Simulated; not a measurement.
# TbO4BrBi2, r2SCAN: a self-consistent calculation at fixed positions

Program: an electronic-structure code (development build), plane waves with its own PAW datasets. The cell matches entry 1526518 of the Crystallography Open Database, at 0.972 times its volume per atom.

## Input

Lengths are in Å, energies in eV and positions fractional. Keys for the starting density, mixing and convergence are left out.

```yaml
crystal:
  lattice:
    - [3.845651, 0.0, 0.0]
    - [0.0, 3.845651, 0.0]
    - [0.0, 0.0, 9.0758]
  atoms:
    - { symbol: Tb, position: [0.0, 0.0, 0.0] }
    - { symbol: O, position: [0.5, 0.0, 0.846] }
    - { symbol: O, position: [0.0, 0.5, 0.846] }
    - { symbol: O, position: [0.5, 0.0, 0.154] }
    - { symbol: O, position: [0.0, 0.5, 0.154] }
    - { symbol: Br, position: [0.0, 0.0, 0.5] }
    - { symbol: Bi, position: [0.5, 0.5, 0.7271] }
    - { symbol: Bi, position: [0.5, 0.5, 0.2729] }
kpoints:
  mp_grid: { grid: [5, 5, 2], shift: [0.5, 0.5, 0.0] }
magnetization:
  spin_polarized: false
scf:
  occupations: { method: fermi_dirac, width: 0.0372 }
  lower_state_search: standard
hamiltonian:
  pseudopotentials: { kind: paw }
  xc: r2scan
basis:
  ecutwfc: 500
```

## Result

- Free energy: -39847.0555 eV per cell, -4980.8819 eV per atom (its zero depends on the PAW datasets)
- Energy extrapolated to zero smearing: -39847.0555 eV per cell
- Valence electrons: 80
- k-points at the start of the run: 26 (the crystal's symmetry wasn't imposed)
- Spin: not polarised

Electrons near each atom are the smooth valence density's integral over a sphere (radii in Å: Tb 1.40, O 0.95, Br 1.40, Bi 1.40). The spheres may overlap, only waves up to 11 Å⁻¹ are summed, and the values aren't ionic charges.

| Atom | Electrons |
|---|---|
| Tb 1 | 16.82 |
| O 2 | 5.75 |
| O 3 | 5.75 |
| O 4 | 5.75 |
| O 5 | 5.75 |
| Br 6 | 6.12 |
| Bi 7 | 12.77 |
| Bi 8 | 12.77 |

Long-wave Fourier components of the smooth valence density, as its integral over the cell times exp(-iG·r), in electrons:

| h k l | d, Å | Re | Im |
|---|---|---|---|
| 0 0 1 | 9.076 | 20.6 | 0.00 |
| 0 0 2 | 4.538 | -8.84 | 0.00 |
| 0 1 0 | 3.846 | -1.59 | 0.00 |
| 1 0 0 | 3.846 | -1.59 | 0.00 |
| 0 1 1 | 3.541 | 12.0 | 0.00 |
| 0 1 -1 | 3.541 | 12.0 | 0.00 |
| 1 0 1 | 3.541 | 12.0 | 0.00 |
| 1 0 -1 | 3.541 | 12.0 | 0.00 |
| 0 0 3 | 3.025 | -2.37 | 0.00 |
| 0 1 2 | 2.934 | 28.8 | 0.00 |
| 0 1 -2 | 2.934 | 28.8 | 0.00 |
| 1 0 2 | 2.934 | 28.8 | 0.00 |
| 1 0 -2 | 2.934 | 28.8 | 0.00 |
| 1 1 0 | 2.719 | 10.1 | 0.00 |

This state isn't known to be the ground state.
